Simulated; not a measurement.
# Sb2Na6, PBE: a self-consistent calculation at fixed positions

Program: an electronic-structure code (development build), plane waves with its own PAW datasets. The cell is strained, with displaced atoms. It was generated, and needn't be a real material.

## Input

Lengths are in Å, energies in eV and positions fractional. Keys for the starting density, mixing and convergence are left out.

```yaml
crystal:
  lattice:
    - [5.230662, 0.036859, -0.115757]
    - [-2.58341, 4.732931, 0.055289]
    - [-0.205271, -0.005302, 9.177925]
  atoms:
    - { symbol: Sb, position: [0.338884, 0.684326, 0.250572] }
    - { symbol: Sb, position: [0.666929, 0.349393, 0.747594] }
    - { symbol: Na, position: [0.049297, 0.048436, 0.234219] }
    - { symbol: Na, position: [0.993815, 0.996149, 0.721434] }
    - { symbol: Na, position: [0.332864, 0.619605, 0.58733] }
    - { symbol: Na, position: [0.677918, 0.314035, 0.08915] }
    - { symbol: Na, position: [0.32425, 0.648221, 0.925287] }
    - { symbol: Na, position: [0.699207, 0.363655, 0.424256] }
kpoints:
  mp_grid: { grid: [4, 4, 2], shift: [0.5, 0.0, 0.5] }
magnetization:
  spin_polarized: false
scf:
  occupations: { method: methfessel_paxton, width: 0.0248 }
  lower_state_search: "off"
hamiltonian:
  pseudopotentials: { kind: paw }
  xc: pbe
basis:
  ecutwfc: 420
```

## Result

- Free energy: -21890.7620 eV per cell, -2736.3452 eV per atom (its zero depends on the PAW datasets)
- Energy extrapolated to zero smearing: -21890.7620 eV per cell
- Valence electrons: 84
- k-points at the start of the run: 16
- Spin: not polarised

Electrons near each atom are the smooth valence density's integral over a sphere (radii in Å: Sb 1.40, Na 1.40). The spheres may overlap, only waves up to 11 Å⁻¹ are summed, and the values aren't ionic charges.

| Atom | Electrons |
|---|---|
| Sb 1 | 13.15 |
| Sb 2 | 13.15 |
| Na 3 | 8.31 |
| Na 4 | 8.30 |
| Na 5 | 8.29 |
| Na 6 | 8.27 |
| Na 7 | 8.26 |
| Na 8 | 8.27 |

Long-wave Fourier components of the smooth valence density, as its integral over the cell times exp(-iG·r), in electrons:

| h k l | d, Å | Re | Im |
|---|---|---|---|
| 0 0 1 | 9.171 | -0.97 | -0.22 |
| 0 1 0 | 4.751 | -15.2 | -2.29 |
| 1 0 0 | 4.606 | -10.3 | -1.13 |
| 0 0 2 | 4.586 | -22.7 | -5.75 |
| 1 -1 0 | 4.553 | -10.4 | 0.96 |
| 0 1 -1 | 4.220 | -3.62 | 2.94 |
| 0 1 1 | 4.217 | 7.68 | -2.84 |
| 1 0 -1 | 4.183 | 7.75 | -1.39 |
| 1 -1 -1 | 4.142 | -9.46 | -2.79 |
| 1 0 1 | 4.053 | -9.48 | -1.44 |
| 1 -1 1 | 4.017 | 3.72 | 4.30 |
| 1 0 -2 | 3.316 | -8.94 | 3.86 |
| 0 1 -2 | 3.300 | -9.63 | 4.15 |
| 0 1 2 | 3.298 | -14.4 | -3.13 |

This state isn't known to be the ground state.
